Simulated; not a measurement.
# Pb3I6, BLYP: a self-consistent calculation at fixed positions

Program: an electronic-structure code (development build), plane waves with its own PAW datasets. The cell is strained, with displaced atoms. It was generated, and needn't be a real material.

## Input

Lengths are in Å, energies in eV and positions fractional. Keys for the starting density, mixing and convergence are left out.

```yaml
crystal:
  lattice:
    - [4.737448, -0.012949, -0.134753]
    - [-2.379938, 3.937432, 0.041624]
    - [-0.619118, -0.136624, 20.473889]
  atoms:
    - { symbol: Pb, position: [0.993505, 0.983067, 0.986873] }
    - { symbol: Pb, position: [0.987651, 0.979596, 0.341464] }
    - { symbol: Pb, position: [0.696648, 0.372581, 0.66376] }
    - { symbol: I, position: [0.960471, 0.977624, 0.579141] }
    - { symbol: I, position: [0.333067, 0.683655, 0.084281] }
    - { symbol: I, position: [0.662339, 0.348333, 0.904378] }
    - { symbol: I, position: [0.362143, 0.641932, 0.757058] }
    - { symbol: I, position: [0.698042, 0.362836, 0.247154] }
    - { symbol: I, position: [0.351633, 0.691101, 0.427214] }
kpoints:
  mp_grid: { grid: [5, 5, 1], shift: [0.0, 0.0, 0.0] }
magnetization:
  spin_polarized: false
scf:
  occupations: { method: fermi_dirac }
  lower_state_search: "off"
hamiltonian:
  pseudopotentials: { kind: paw }
  xc: blyp
basis:
  ecutwfc: 420
```

## Result

- Free energy: -80993.9922 eV per cell, -8999.3325 eV per atom (its zero depends on the PAW datasets)
- Energy extrapolated to zero smearing: -80993.9922 eV per cell
- Valence electrons: 144
- k-points at the start of the run: 13
- Spin: not polarised

Electrons near each atom are the smooth valence density's integral over a sphere (radii in Å: Pb 1.40, I 1.40). The spheres may overlap, only waves up to 11 Å⁻¹ are summed, and the values aren't ionic charges.

| Atom | Electrons |
|---|---|
| Pb 1 | 11.85 |
| Pb 2 | 11.85 |
| Pb 3 | 11.87 |
| I 4 | 15.12 |
| I 5 | 15.08 |
| I 6 | 15.13 |
| I 7 | 15.10 |
| I 8 | 15.09 |
| I 9 | 15.11 |

Long-wave Fourier components of the smooth valence density, as its integral over the cell times exp(-iG·r), in electrons:

| h k l | d, Å | Re | Im |
|---|---|---|---|
| 0 0 1 | 20.447 | -1.28 | 2.94 |
| 0 0 2 | 10.223 | 1.55 | 3.55 |
| 0 0 3 | 6.816 | 24.6 | 1.64 |
| 0 0 4 | 5.112 | -2.15 | 1.10 |
| 0 0 5 | 4.089 | 0.77 | -1.98 |
| 1 -1 0 | 4.065 | -0.60 | 2.51 |
| 1 0 0 | 4.043 | -4.42 | 5.19 |
| 1 -1 -1 | 4.020 | -8.57 | -10.2 |
| 1 0 -1 | 4.010 | -6.10 | 6.28 |
| 1 -1 1 | 3.954 | -9.51 | -3.92 |
| 0 1 0 | 3.931 | -8.10 | 10.1 |
| 1 0 1 | 3.924 | -12.1 | -4.38 |
| 0 1 -1 | 3.870 | -13.1 | -0.42 |
| 0 1 1 | 3.850 | -6.47 | -12.1 |

This state isn't known to be the ground state.
